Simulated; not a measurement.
# Al2Mo2S8, a composed functional: a self-consistent calculation at fixed positions

Program: an electronic-structure code (development build), plane waves with its own PAW datasets. The cell is a known structure type with other elements put in, at an estimated volume. It was generated, and needn't be a real material.

## Input

Lengths are in Å, energies in eV and positions fractional. Keys for the starting density, mixing and convergence are left out.

```yaml
crystal:
  lattice:
    - [0.0, 6.14160553, 0.0]
    - [6.14160553, 0.0, 0.0]
    - [3.07080277, 3.07080277, -6.84484926]
  atoms:
    - { symbol: Al, position: [0.875, 0.625, 0.75] }
    - { symbol: Al, position: [0.125, 0.375, 0.25] }
    - { symbol: Mo, position: [0.375, 0.125, 0.75] }
    - { symbol: Mo, position: [0.625, 0.875, 0.25] }
    - { symbol: S, position: [0.1579, 0.2806, 0.9134] }
    - { symbol: S, position: [0.7806, 0.9287, 0.4134] }
    - { symbol: S, position: [0.4287, 0.806, 0.9134] }
    - { symbol: S, position: [0.306, 0.6579, 0.4134] }
    - { symbol: S, position: [0.8421, 0.7194, 0.0866] }
    - { symbol: S, position: [0.2194, 0.0713, 0.5866] }
    - { symbol: S, position: [0.5713, 0.194, 0.0866] }
    - { symbol: S, position: [0.694, 0.3421, 0.5866] }
kpoints:
  mp_grid: { grid: [3, 3, 3], shift: [0.0, 0.0, 0.5] }
magnetization:
  spin_polarized: false
scf:
  occupations: { method: fermi_dirac }
  lower_state_search: "off"
hamiltonian:
  pseudopotentials: { kind: paw }
  xc: { exchange: r2scan, correlation: pbesol }
basis:
  ecutwfc: 500
```

## Result

- Free energy: -18301.5113 eV per cell, -1525.1259 eV per atom (its zero depends on the PAW datasets)
- Energy extrapolated to zero smearing: -18301.4232 eV per cell
- Valence electrons: 82
- k-points at the start of the run: 6
- Spin: not polarised

Electrons near each atom are the smooth valence density's integral over a sphere (radii in Å: Al 1.40, Mo 1.40, S 1.32). The spheres may overlap, only waves up to 11 Å⁻¹ are summed, and the values aren't ionic charges.

| Atom | Electrons |
|---|---|
| Al 1 | 1.41 |
| Al 2 | 1.41 |
| Mo 3 | 14.11 |
| Mo 4 | 14.11 |
| S 5 | 5.67 |
| S 6 | 5.67 |
| S 7 | 5.67 |
| S 8 | 5.67 |
| S 9 | 5.67 |
| S 10 | 5.67 |
| S 11 | 5.67 |
| S 12 | 5.67 |

Long-wave Fourier components of the smooth valence density, as its integral over the cell times exp(-iG·r), in electrons:

| h k l | d, Å | Re | Im |
|---|---|---|---|
| 0 1 0 | 5.604 | 18.8 | 0.00 |
| 1 0 0 | 5.604 | -18.8 | 0.00 |
| 0 1 1 | 5.604 | 18.8 | 0.00 |
| 1 0 1 | 5.604 | 18.8 | 0.00 |
| 1 1 0 | 3.667 | -20.4 | 0.00 |
| 1 -1 1 | 3.667 | 20.4 | 0.00 |
| 1 -1 -1 | 3.667 | -20.4 | 0.00 |
| 1 1 2 | 3.667 | 20.4 | 0.00 |
| 0 1 -1 | 3.663 | -17.8 | 0.00 |
| 1 0 -1 | 3.663 | -17.8 | 0.00 |
| 0 1 2 | 3.663 | -17.8 | 0.00 |
| 1 0 2 | 3.663 | 17.8 | 0.00 |
| 0 0 2 | 3.422 | -6.90 | 0.00 |
| 0 2 1 | 3.071 | 4.41 | 0.00 |

This state isn't known to be the ground state.
